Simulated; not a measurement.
# ThC, PBE: a self-consistent calculation at fixed positions

Program: an electronic-structure code (development build), plane waves with its own PAW datasets. The cell matches entry 2106136 of the Crystallography Open Database, at 1.038 times its volume per atom.

## Input

Lengths are in Å, energies in eV and positions fractional. Keys for the starting density, mixing and convergence are left out.

```yaml
crystal:
  lattice:
    - [0.0, 2.939455, 2.939455]
    - [2.939455, 0.0, 2.939455]
    - [2.939455, 2.939455, 0.0]
  atoms:
    - { symbol: Th, position: [0.0, 0.0, 0.0] }
    - { symbol: C, position: [0.5, 0.5, 0.5] }
kpoints:
  mp_grid: { grid: [5, 5, 5], shift: [0.0, 0.0, 0.0] }
magnetization:
  spin_polarized: false
scf:
  occupations: { method: methfessel_paxton, width: 0.1214 }
  lower_state_search: "off"
hamiltonian:
  pseudopotentials: { kind: paw }
  xc: pbe
basis:
  ecutwfc: 420
```

## Result

- Free energy: -13484.0221 eV per cell, -6742.0111 eV per atom (its zero depends on the PAW datasets)
- Energy extrapolated to zero smearing: -13484.0215 eV per cell
- Valence electrons: 16
- k-points at the start of the run: 10
- Spin: not polarised

Electrons near each atom are the smooth valence density's integral over a sphere (radii in Å: Th 1.40, C 1.06). The spheres may overlap, only waves up to 11 Å⁻¹ are summed, and the values aren't ionic charges.

| Atom | Electrons |
|---|---|
| Th 1 | 8.32 |
| C 2 | 3.36 |

Long-wave Fourier components of the smooth valence density, as its integral over the cell times exp(-iG·r), in electrons:

| h k l | d, Å | Re | Im |
|---|---|---|---|
| 0 1 0 | 3.394 | 1.97 | 0.00 |
| 1 0 0 | 3.394 | 1.97 | 0.00 |
| 1 1 1 | 3.394 | 1.97 | 0.00 |
| 0 0 1 | 3.394 | 1.97 | 0.00 |
| 0 1 1 | 2.939 | 5.95 | 0.00 |
| 1 0 1 | 2.939 | 5.95 | 0.00 |
| 1 1 0 | 2.939 | 5.95 | 0.00 |
| 1 1 2 | 2.079 | 2.45 | 0.00 |
| 1 -1 0 | 2.079 | 2.45 | 0.00 |
| 0 1 -1 | 2.079 | 2.45 | 0.00 |
| 1 0 -1 | 2.079 | 2.45 | 0.00 |
| 1 2 1 | 2.079 | 2.45 | 0.00 |
| 2 1 1 | 2.079 | 2.45 | 0.00 |
| 0 2 1 | 1.773 | -0.21 | 0.00 |

This state isn't known to be the ground state.
